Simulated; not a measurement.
# Sn2As2Ta2, LDA: a self-consistent calculation at fixed positions

Program: an electronic-structure code (development build), plane waves with its own PAW datasets. The cell is a known structure type with other elements put in, then strained and with its atoms displaced. It was generated, and needn't be a real material.

## Input

Lengths are in Å, energies in eV and positions fractional. Keys for the starting density, mixing and convergence are left out.

```yaml
crystal:
  lattice:
    - [1.985605, 3.488807, 0.010566]
    - [-1.872629, 3.423579, 0.082066]
    - [-0.209531, 0.156726, 11.457113]
  atoms:
    - { symbol: Sn, position: [0.023063, 0.031373, 0.37026] }
    - { symbol: Sn, position: [0.97686, 0.00626, 0.853463] }
    - { symbol: As, position: [0.33537, 0.298829, 0.470477] }
    - { symbol: As, position: [0.676046, 0.605606, 0.968402] }
    - { symbol: Ta, position: [0.675933, 0.734097, 0.646629] }
    - { symbol: Ta, position: [0.301802, 0.342161, 0.142837] }
kpoints:
  mp_grid: { grid: [5, 5, 2], shift: [0.5, 0.0, 0.0] }
magnetization:
  spin_polarized: false
scf:
  occupations: { method: gaussian, width: 0.0184 }
  lower_state_search: "off"
hamiltonian:
  pseudopotentials: { kind: paw }
  xc: lda
basis:
  ecutwfc: 420
```

## Result

- Free energy: -40664.0711 eV per cell, -6777.3452 eV per atom (its zero depends on the PAW datasets)
- Energy extrapolated to zero smearing: -40664.0706 eV per cell
- Valence electrons: 84
- k-points at the start of the run: 26
- Spin: not polarised

Electrons near each atom are the smooth valence density's integral over a sphere (radii in Å: Sn 1.40, As 1.40, Ta 1.40). The spheres may overlap, only waves up to 11 Å⁻¹ are summed, and the values aren't ionic charges.

| Atom | Electrons |
|---|---|
| Sn 1 | 12.42 |
| Sn 2 | 12.35 |
| As 3 | 14.34 |
| As 4 | 14.18 |
| Ta 5 | 10.76 |
| Ta 6 | 10.68 |

Long-wave Fourier components of the smooth valence density, as its integral over the cell times exp(-iG·r), in electrons:

| h k l | d, Å | Re | Im |
|---|---|---|---|
| 0 0 1 | 11.448 | -0.88 | 1.28 |
| 0 0 2 | 5.724 | 15.5 | 12.5 |
| 0 0 3 | 3.816 | -1.56 | -2.81 |
| 1 1 0 | 3.454 | -2.79 | -2.75 |
| 1 0 0 | 3.416 | 1.77 | 0.00 |
| 1 1 1 | 3.332 | 13.6 | -9.28 |
| 0 1 0 | 3.318 | 1.24 | -4.55 |
| 1 0 -1 | 3.291 | 16.3 | 12.0 |
| 1 1 -1 | 3.281 | -2.50 | -10.1 |
| 1 0 1 | 3.256 | -15.2 | 11.7 |
| 0 1 1 | 3.227 | -21.8 | 11.4 |
| 0 1 -1 | 3.149 | 6.31 | 7.24 |
| 1 1 2 | 2.994 | -3.80 | 18.9 |
| 1 0 -2 | 2.958 | -9.60 | -16.9 |

This state isn't known to be the ground state.
